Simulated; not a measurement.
# Nd2Nb2O8, a composed functional: a self-consistent calculation at fixed positions

Program: an electronic-structure code (development build), plane waves with its own PAW datasets. The cell matches entry 7707931 of the Crystallography Open Database, at 1.025 times its volume per atom.

## Input

Lengths are in Å, energies in eV and positions fractional. Keys for the starting density, mixing and convergence are left out.

```yaml
crystal:
  lattice:
    - [-2.95791108, 5.6790933, 2.58296773]
    - [2.54921557, -5.6790933, 2.58296773]
    - [2.95791108, 5.6790933, -2.58296773]
  atoms:
    - { symbol: Nd, position: [0.1205, 0.25, 0.3705] }
    - { symbol: Nd, position: [0.8795, 0.75, 0.6295] }
    - { symbol: Nb, position: [0.64488, 0.25, 0.89488] }
    - { symbol: Nb, position: [0.35512, 0.75, 0.10512] }
    - { symbol: O, position: [0.91911, 0.2115, 0.72621] }
    - { symbol: O, position: [0.51471, 0.2885, 0.20761] }
    - { symbol: O, position: [0.08089, 0.7885, 0.27379] }
    - { symbol: O, position: [0.48529, 0.7115, 0.79239] }
    - { symbol: O, position: [0.69847, 0.1441, 0.35857] }
    - { symbol: O, position: [0.21447, 0.3559, 0.05437] }
    - { symbol: O, position: [0.30153, 0.8559, 0.64143] }
    - { symbol: O, position: [0.78553, 0.6441, 0.94563] }
kpoints:
  mp_grid: { grid: [4, 5, 4], shift: [0.0, 0.0, 0.5] }
magnetization:
  spin_polarized: false
scf:
  occupations: { method: cold, width: 0.0166 }
  lower_state_search: standard
hamiltonian:
  pseudopotentials: { kind: paw }
  xc: { exchange: r2scan, correlation: pbe }
basis:
  ecutwfc: 500
```

## Result

- Free energy: -28376.9947 eV per cell, -2364.7496 eV per atom (its zero depends on the PAW datasets)
- Energy extrapolated to zero smearing: -28376.9949 eV per cell
- Valence electrons: 102
- k-points at the start of the run: 40
- Spin: not polarised

Electrons near each atom are the smooth valence density's integral over a sphere (radii in Å: Nd 1.40, Nb 1.40, O 0.95). The spheres may overlap, only waves up to 11 Å⁻¹ are summed, and the values aren't ionic charges.

| Atom | Electrons |
|---|---|
| Nd 1 | 11.42 |
| Nd 2 | 11.42 |
| Nb 3 | 12.13 |
| Nb 4 | 12.13 |
| O 5 | 5.78 |
| O 6 | 5.78 |
| O 7 | 5.78 |
| O 8 | 5.78 |
| O 9 | 5.80 |
| O 10 | 5.80 |
| O 11 | 5.80 |
| O 12 | 5.80 |

Long-wave Fourier components of the smooth valence density, as its integral over the cell times exp(-iG·r), in electrons:

| h k l | d, Å | Re | Im |
|---|---|---|---|
| 1 -1 1 | 5.679 | -5.22 | 0.00 |
| 0 0 1 | 4.943 | 6.12 | 0.00 |
| 1 -1 0 | 4.943 | -6.10 | 0.00 |
| 1 0 0 | 4.702 | 0.29 | 0.00 |
| 0 1 -1 | 4.702 | 0.28 | 0.00 |
| 0 1 -2 | 3.226 | -29.1 | 0.00 |
| 2 -1 0 | 3.226 | 29.1 | 0.00 |
| 1 -1 2 | 3.117 | 2.12 | 0.00 |
| 2 -2 1 | 3.117 | -2.12 | 0.00 |
| 1 0 1 | 3.054 | -26.1 | 0.00 |
| 1 -2 1 | 3.054 | 26.1 | 0.00 |
| 2 -1 1 | 3.054 | 6.18 | 0.00 |
| 1 -2 2 | 3.054 | 6.19 | 0.00 |
| 2 -2 2 | 2.840 | -3.18 | 0.00 |

This state isn't known to be the ground state.
